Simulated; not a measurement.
# N2F10Ca2, a composed functional: a self-consistent calculation at fixed positions

Program: an electronic-structure code (development build), plane waves with its own PAW datasets. The cell is a known structure type with other elements put in, then strained and with its atoms displaced. It was generated, and needn't be a real material.

## Input

Lengths are in Å, energies in eV and positions fractional. Keys for the starting density, mixing and convergence are left out.

```yaml
crystal:
  lattice:
    - [2.784176, 3.112437, 3.361442]
    - [2.805312, -3.128039, 3.358633]
    - [3.047094, -0.013414, -6.635266]
  atoms:
    - { symbol: "N", position: [0.973159, 0.013366, 0.980462] }
    - { symbol: "N", position: [1.0e-05, 0.007089, 0.502794] }
    - { symbol: F, position: [0.896579, 0.095481, 0.74856] }
    - { symbol: F, position: [0.077399, 0.907613, 0.27156] }
    - { symbol: F, position: [0.702149, 0.300368, 0.482272] }
    - { symbol: F, position: [0.692785, 0.29851, 0.020278] }
    - { symbol: F, position: [0.278948, 0.716913, 0.53755] }
    - { symbol: F, position: [0.314335, 0.708561, 0.984661] }
    - { symbol: F, position: [0.74806, 0.798194, 0.378345] }
    - { symbol: F, position: [0.231314, 0.247395, 0.120695] }
    - { symbol: F, position: [0.235299, 0.186, 0.603292] }
    - { symbol: F, position: [0.797263, 0.755768, 0.864404] }
    - { symbol: Ca, position: [0.537527, 0.472011, 0.764987] }
    - { symbol: Ca, position: [0.436901, 0.537854, 0.256593] }
kpoints:
  mp_grid: { grid: [4, 4, 3], shift: [0.5, 0.5, 0.0] }
magnetization:
  spin_polarized: false
scf:
  occupations: { method: gaussian, width: 0.1572 }
  lower_state_search: "off"
hamiltonian:
  pseudopotentials: { kind: paw }
  xc: { exchange: { rpbe: 0.43, rpw86: 0.57 }, correlation: lda }
basis:
  ecutwfc: 420
```

## Result

- Free energy: -12704.9014 eV per cell, -907.4930 eV per atom (its zero depends on the PAW datasets)
- Energy extrapolated to zero smearing: -12704.9014 eV per cell
- Valence electrons: 100
- k-points at the start of the run: 24
- Spin: not polarised

Electrons near each atom are the smooth valence density's integral over a sphere (radii in Å: N 1.02, F 0.96, Ca 1.40). The spheres may overlap, only waves up to 11 Å⁻¹ are summed, and the values aren't ionic charges.

| Atom | Electrons |
|---|---|
| N 1 | 4.06 |
| N 2 | 4.22 |
| F 3 | 6.59 |
| F 4 | 6.60 |
| F 5 | 6.67 |
| F 6 | 6.65 |
| F 7 | 6.68 |
| F 8 | 6.68 |
| F 9 | 6.64 |
| F 10 | 6.66 |
| F 11 | 6.65 |
| F 12 | 6.62 |
| Ca 13 | 8.71 |
| Ca 14 | 8.79 |

Long-wave Fourier components of the smooth valence density, as its integral over the cell times exp(-iG·r), in electrons:

| h k l | d, Å | Re | Im |
|---|---|---|---|
| 0 0 1 | 6.586 | -1.34 | 0.93 |
| 0 1 0 | 4.907 | 1.44 | 0.42 |
| 1 0 0 | 4.879 | -0.61 | 0.02 |
| 1 0 -1 | 4.558 | 6.89 | 0.11 |
| 0 1 -1 | 4.553 | -9.62 | -1.59 |
| 1 1 -1 | 4.298 | -2.94 | -0.48 |
| 1 1 0 | 3.942 | 33.5 | 1.22 |
| 0 1 1 | 3.515 | 0.37 | -0.23 |
| 1 0 1 | 3.493 | -9.05 | 1.75 |
| 1 1 -2 | 3.332 | 10.5 | -4.35 |
| 0 0 2 | 3.293 | 6.15 | 2.12 |
| 1 0 -2 | 3.156 | 23.7 | -2.20 |
| 0 1 -2 | 3.146 | 23.9 | -2.98 |
| 1 -1 0 | 3.120 | 23.3 | 0.51 |

This state isn't known to be the ground state.
